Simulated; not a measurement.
# Ge2ErRh2, LDA: a self-consistent calculation at fixed positions

Program: an electronic-structure code (development build), plane waves with its own PAW datasets. The cell is a known structure type with other elements put in, at an estimated volume. It was generated, and needn't be a real material.

## Input

Lengths are in Å, energies in eV and positions fractional. Keys for the starting density, mixing and convergence are left out.

```yaml
crystal:
  lattice:
    - [0.0, 4.04006811, 0.0]
    - [4.04006811, 0.0, 0.0]
    - [2.02003405, 2.02003405, -5.08540017]
  atoms:
    - { symbol: Ge, position: [0.372, 0.372, 0.256] }
    - { symbol: Ge, position: [0.628, 0.628, 0.744] }
    - { symbol: Er, position: [0.0, 0.0, 0.0], spin: 3, spin_axis: [0.34632, 0.34632, -0.87185] }
    - { symbol: Rh, position: [0.75, 0.25, 0.5], spin: 1, spin_axis: [0.34632, 0.34632, -0.87185] }
    - { symbol: Rh, position: [0.25, 0.75, 0.5], spin: 1, spin_axis: [0.34632, 0.34632, -0.87185] }
kpoints:
  mp_grid: { grid: [5, 5, 4], shift: [0.5, 0.5, 0.5] }
magnetization:
  noncollinear: true
  spin_orbit: false
scf:
  occupations: { method: fermi_dirac, width: 0.0114 }
hamiltonian:
  pseudopotentials: { kind: paw }
  xc: lda
basis:
  ecutwfc: 420
```

## Result

- Free energy: -32855.6639 eV per cell, -6571.1328 eV per atom (its zero depends on the PAW datasets)
- Energy extrapolated to zero smearing: -32855.6616 eV per cell
- Valence electrons: 84
- k-points at the start of the run: 100 (the crystal's symmetry wasn't imposed)
- Spin: spinor wavefunctions
- Total spin moment of the cell: about (0.8, 0.8, -2.1) μB

Electrons near each atom are the smooth valence density's integral over a sphere (radii in Å: Ge 1.40, Er 1.40, Rh 1.40). The spheres may overlap, only waves up to 11 Å⁻¹ are summed, and the values aren't ionic charges. The spin moments are the program's own, under a smooth weight round each atom that overlaps its neighbours', so an atom can show some of a neighbour's spin and they needn't add up to the total.

| Atom | Electrons | Spin moment (x, y, z), μB |
|---|---|---|
| Ge 1 | 13.63 | 0.00, 0.00, 0.00 |
| Ge 2 | 13.63 | 0.00, 0.00, 0.00 |
| Er 3 | 19.97 | 0.82, 0.82, -2.07 |
| Rh 4 | 16.63 | 0.00, 0.00, 0.00 |
| Rh 5 | 16.63 | 0.00, 0.00, 0.00 |

Long-wave Fourier components of the smooth valence density, as its integral over the cell times exp(-iG·r), in electrons:

| h k l | d, Å | Re | Im |
|---|---|---|---|
| 0 0 1 | 5.085 | -11.1 | 0.00 |
| 0 1 0 | 3.755 | 1.43 | 0.00 |
| 1 0 0 | 3.755 | 1.43 | 0.00 |
| 0 1 1 | 3.755 | 1.43 | 0.00 |
| 1 0 1 | 3.755 | 1.43 | 0.00 |
| 1 1 1 | 2.857 | 12.3 | 0.00 |
| 1 -1 0 | 2.857 | 12.3 | 0.00 |
| 0 1 -1 | 2.597 | 26.3 | 0.00 |
| 1 0 -1 | 2.597 | 26.3 | 0.00 |
| 0 1 2 | 2.597 | 26.3 | 0.00 |
| 1 0 2 | 2.597 | 26.3 | 0.00 |
| 0 0 2 | 2.543 | 13.5 | 0.00 |
| 1 1 0 | 2.491 | 29.8 | 0.00 |
| 1 -1 1 | 2.491 | 29.8 | 0.00 |

This state isn't known to be the ground state. An open f shell has many self-consistent states, and a run often ends in a higher one.
